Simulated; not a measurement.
# Tl9Tb3, a composed functional: a self-consistent calculation at fixed positions

Program: an electronic-structure code (development build), plane waves with its own PAW datasets. The cell is a slab in vacuum. It was generated, and needn't be a real material.

## Input

Lengths are in Å, energies in eV and positions fractional. Keys for the starting density, mixing and convergence are left out.

```yaml
crystal:
  lattice:
    - [4.554159, 0.0, 0.0]
    - [-0.034046, 4.623252, 0.0]
    - [0.0, 0.0, 25.233472]
  atoms:
    - { symbol: Tl, position: [0.418714, 0.509862, 0.128804] }
    - { symbol: Tl, position: [0.369797, 0.524942, 0.316379] }
    - { symbol: Tl, position: [0.497256, 0.58733, 0.514604] }
    - { symbol: Tl, position: [0.917231, 0.621043, 0.04228] }
    - { symbol: Tl, position: [0.993013, 0.50799, 0.224525] }
    - { symbol: Tl, position: [0.018886, 0.561846, 0.411724] }
    - { symbol: Tl, position: [0.481587, 0.041667, 0.044513] }
    - { symbol: Tl, position: [0.436014, 0.044952, 0.226607] }
    - { symbol: Tl, position: [0.556589, 0.926288, 0.408654] }
    - { symbol: Tb, position: [0.924193, 0.028775, 0.129444] }
    - { symbol: Tb, position: [0.977336, 0.043686, 0.330859] }
    - { symbol: Tb, position: [0.944101, 0.025815, 0.513176] }
kpoints:
  mp_grid: { grid: [4, 4, 1], shift: [0.5, 0.5, 0.0] }
magnetization:
  spin_polarized: false
scf:
  occupations: { method: fermi_dirac }
  lower_state_search: "off"
hamiltonian:
  pseudopotentials: { kind: paw }
  xc: { exchange: { rpbe: 0.89, slater: 0.11 }, correlation: pbe }
basis:
  ecutwfc: 420
```

## Result

- Free energy: -132477.4278 eV per cell, -11039.7856 eV per atom (its zero depends on the PAW datasets)
- Energy extrapolated to zero smearing: -132476.1465 eV per cell
- Valence electrons: 174
- k-points at the start of the run: 8
- Spin: not polarised

Electrons near each atom are the smooth valence density's integral over a sphere (radii in Å: Tl 1.40, Tb 1.40). The spheres may overlap, only waves up to 11 Å⁻¹ are summed, and the values aren't ionic charges.

| Atom | Electrons |
|---|---|
| Tl 1 | 11.42 |
| Tl 2 | 11.47 |
| Tl 3 | 11.37 |
| Tl 4 | 11.36 |
| Tl 5 | 11.38 |
| Tl 6 | 11.48 |
| Tl 7 | 11.37 |
| Tl 8 | 11.35 |
| Tl 9 | 11.50 |
| Tb 10 | 16.97 |
| Tb 11 | 17.01 |
| Tb 12 | 16.85 |

Long-wave Fourier components of the smooth valence density, as the integral over the cell of the density times exp(-iG·r), in electrons:

| h k l | d, Å | Re | Im |
|---|---|---|---|
| 0 0 1 | 25.233 | -17.2 | -94.6 |
| 0 0 2 | 12.617 | 18.9 | -9.10 |
| 0 0 3 | 8.411 | -13.5 | -26.7 |
| 0 0 4 | 6.308 | 4.33 | -22.0 |
| 0 0 5 | 5.047 | -19.1 | 8.03 |
| 0 1 0 | 4.623 | 17.9 | 8.01 |
| 1 0 0 | 4.554 | 17.2 | 4.65 |
| 0 1 1 | 4.548 | -4.44 | -13.2 |
| 0 1 -1 | 4.548 | -2.81 | 1.73 |
| 1 0 1 | 4.482 | -11.3 | -11.0 |
| 1 0 -1 | 4.482 | -2.26 | 10.1 |
| 0 1 2 | 4.341 | 1.57 | 10.8 |
| 0 1 -2 | 4.341 | 11.2 | 14.4 |
| 1 0 2 | 4.284 | 4.62 | 18.1 |

This state isn't known to be the ground state. Spin polarisation was switched off, and a magnetic state may lie much lower.
